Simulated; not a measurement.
# O6WZnSr2, PBE: a self-consistent calculation at fixed positions

Program: an electronic-structure code (development build), plane waves with its own PAW datasets. The cell is a crystal's, with a point defect. It was generated, and needn't be a real material.

## Input

Lengths are in Å, energies in eV and positions fractional. Keys for the starting density, mixing and convergence are left out.

```yaml
crystal:
  lattice:
    - [0.053151, 3.976828, 4.101759]
    - [4.043726, 0.067398, 4.087511]
    - [4.040478, 3.959333, 0.070646]
  atoms:
    - { symbol: O, position: [0.496999, 0.500624, 0.50533] }
    - { symbol: W, position: [0.991738, 0.993675, 0.007988] }
    - { symbol: O, position: [0.724257, 0.284836, 0.268468] }
    - { symbol: Zn, position: [0.274255, 0.723168, 0.275599] }
    - { symbol: O, position: [0.269654, 0.725465, 0.730328] }
    - { symbol: O, position: [0.724482, 0.271731, 0.724951] }
    - { symbol: O, position: [0.278316, 0.268223, 0.734091] }
    - { symbol: O, position: [0.730676, 0.728862, 0.262675] }
    - { symbol: Sr, position: [0.24971, 0.252379, 0.252116] }
    - { symbol: Sr, position: [0.755723, 0.746965, 0.74829] }
kpoints:
  mp_grid: { grid: [4, 4, 4], shift: [0.5, 0.5, 0.5] }
magnetization:
  spin_polarized: false
scf:
  occupations: { method: fermi_dirac }
  lower_state_search: "off"
hamiltonian:
  pseudopotentials: { kind: paw }
  xc: pbe
basis:
  ecutwfc: 420
```

## Result

- Free energy: -24187.4919 eV per cell, -2418.7492 eV per atom (its zero depends on the PAW datasets)
- Energy extrapolated to zero smearing: -24187.3960 eV per cell
- Valence electrons: 82
- k-points at the start of the run: 32
- Spin: not polarised

Electrons near each atom are the smooth valence density's integral over a sphere (radii in Å: O 0.95, W 1.40, Zn 1.40, Sr 1.40). The spheres may overlap, only waves up to 11 Å⁻¹ are summed, and the values aren't ionic charges.

| Atom | Electrons |
|---|---|
| O 1 | 5.49 |
| W 2 | 12.43 |
| O 3 | 5.53 |
| Zn 4 | 12.33 |
| O 5 | 5.54 |
| O 6 | 5.53 |
| O 7 | 5.51 |
| O 8 | 5.55 |
| Sr 9 | 8.06 |
| Sr 10 | 8.06 |

Long-wave Fourier components of the smooth valence density, as its integral over the cell times exp(-iG·r), in electrons:

| h k l | d, Å | Re | Im |
|---|---|---|---|
| 1 1 1 | 4.695 | -0.77 | -4.24 |
| 1 0 0 | 4.613 | -0.08 | -4.29 |
| 0 1 0 | 4.590 | -0.81 | 5.14 |
| 0 0 1 | 4.587 | 0.29 | -5.04 |
| 1 1 0 | 4.058 | 17.0 | 1.47 |
| 0 1 1 | 4.015 | 17.2 | 0.38 |
| 1 0 1 | 3.933 | 8.25 | 1.36 |
| 1 2 1 | 2.874 | 15.9 | 1.08 |
| 2 1 1 | 2.855 | 8.00 | 1.55 |
| 1 0 -1 | 2.835 | 15.3 | 1.05 |
| 1 1 2 | 2.827 | 7.77 | 0.54 |
| 0 1 -1 | 2.795 | 7.40 | -0.84 |
| 1 -1 0 | 2.793 | 7.70 | 0.47 |
| 2 2 1 | 2.465 | 2.04 | -3.03 |

This state isn't known to be the ground state.
